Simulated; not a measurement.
# Ag2S2Ni, PBE +U: a self-consistent calculation at fixed positions

Program: an electronic-structure code (development build), plane waves with its own PAW datasets. The cell is a known structure type with other elements put in, then strained and with its atoms displaced. It was generated, and needn't be a real material.

## Input

Lengths are in Å, energies in eV and positions fractional. Keys for the starting density, mixing and convergence are left out.

```yaml
crystal:
  lattice:
    - [3.270872, -0.018154, 0.019742]
    - [-1.651158, 2.878857, -0.011117]
    - [-1.586287, 0.961705, 9.051575]
  atoms:
    - { symbol: Ag, position: [0.398904, 0.926049, 0.626576] }
    - { symbol: Ag, position: [0.766605, 0.178305, 0.352479] }
    - { symbol: S, position: [0.361106, 0.578658, 0.111407] }
    - { symbol: S, position: [0.593195, 0.364421, 0.857441] }
    - { symbol: Ni, position: [0.011209, 0.934875, 0.01758], spin: -0.05 }
kpoints:
  mp_grid: { grid: [6, 6, 2], shift: [0.5, 0.0, 0.5] }
magnetization:
  spin_polarized: true
scf:
  occupations: { method: fermi_dirac }
  lower_state_search: "off"
hamiltonian:
  pseudopotentials: { kind: paw }
  xc: pbe
  hubbard:
    projectors: all-electron-ortho-atomic
    sites: [{ species: Ni, l: d, u_eff: 3.8 }, { species: S, l: p, u_eff: 0.0 }]
    v: [{ species: [Ni, S], l: [d, p], v: 1.0, r_cut: 2.44 }]
basis:
  ecutwfc: 420
```

## Result

- Free energy: -22822.9751 eV per cell, -4564.5950 eV per atom (its zero depends on the PAW datasets)
- Valence electrons: 68
- Spin: collinear
- Total spin moment of the cell: about -0.2 μB

Electrons near each atom are the smooth valence density's integral over a sphere (radii in Å: Ag 1.40, S 1.32, Ni 1.38). The spheres may overlap, only waves up to 11 Å⁻¹ are summed, and the values aren't ionic charges. The spin moments are the program's own, from other spheres that don't overlap.

| Atom | Electrons | Spin moment, μB |
|---|---|---|
| Ag 1 | 17.90 | 0.00 |
| Ag 2 | 17.88 | 0.00 |
| S 3 | 5.77 | -0.01 |
| S 4 | 5.30 | -0.01 |
| Ni 5 | 18.62 | -0.15 |

Long-wave Fourier components of the smooth valence density, as its integral over the cell times exp(-iG·r), in electrons:

| h k l | d, Å | Re | Im |
|---|---|---|---|
| 0 0 1 | 9.061 | 1.36 | -2.70 |
| 0 0 2 | 4.531 | 10.5 | -4.06 |
| 0 0 3 | 3.021 | 30.2 | -1.34 |
| 0 1 0 | 2.854 | 24.7 | -0.85 |
| 1 -1 -1 | 2.836 | 17.6 | -6.48 |
| 1 0 0 | 2.816 | 1.33 | 3.38 |
| 0 1 1 | 2.807 | -10.9 | 9.98 |
| 1 -1 0 | 2.800 | -9.53 | -1.77 |
| 1 0 -1 | 2.763 | 4.39 | 6.11 |
| 0 1 -1 | 2.644 | 8.79 | 5.30 |
| 1 -1 -2 | 2.622 | 19.0 | -5.88 |
| 1 0 1 | 2.620 | 28.1 | -12.8 |
| 1 -1 1 | 2.539 | 32.5 | -9.20 |
| 0 1 2 | 2.537 | 27.3 | 0.62 |

This state isn't known to be the ground state.
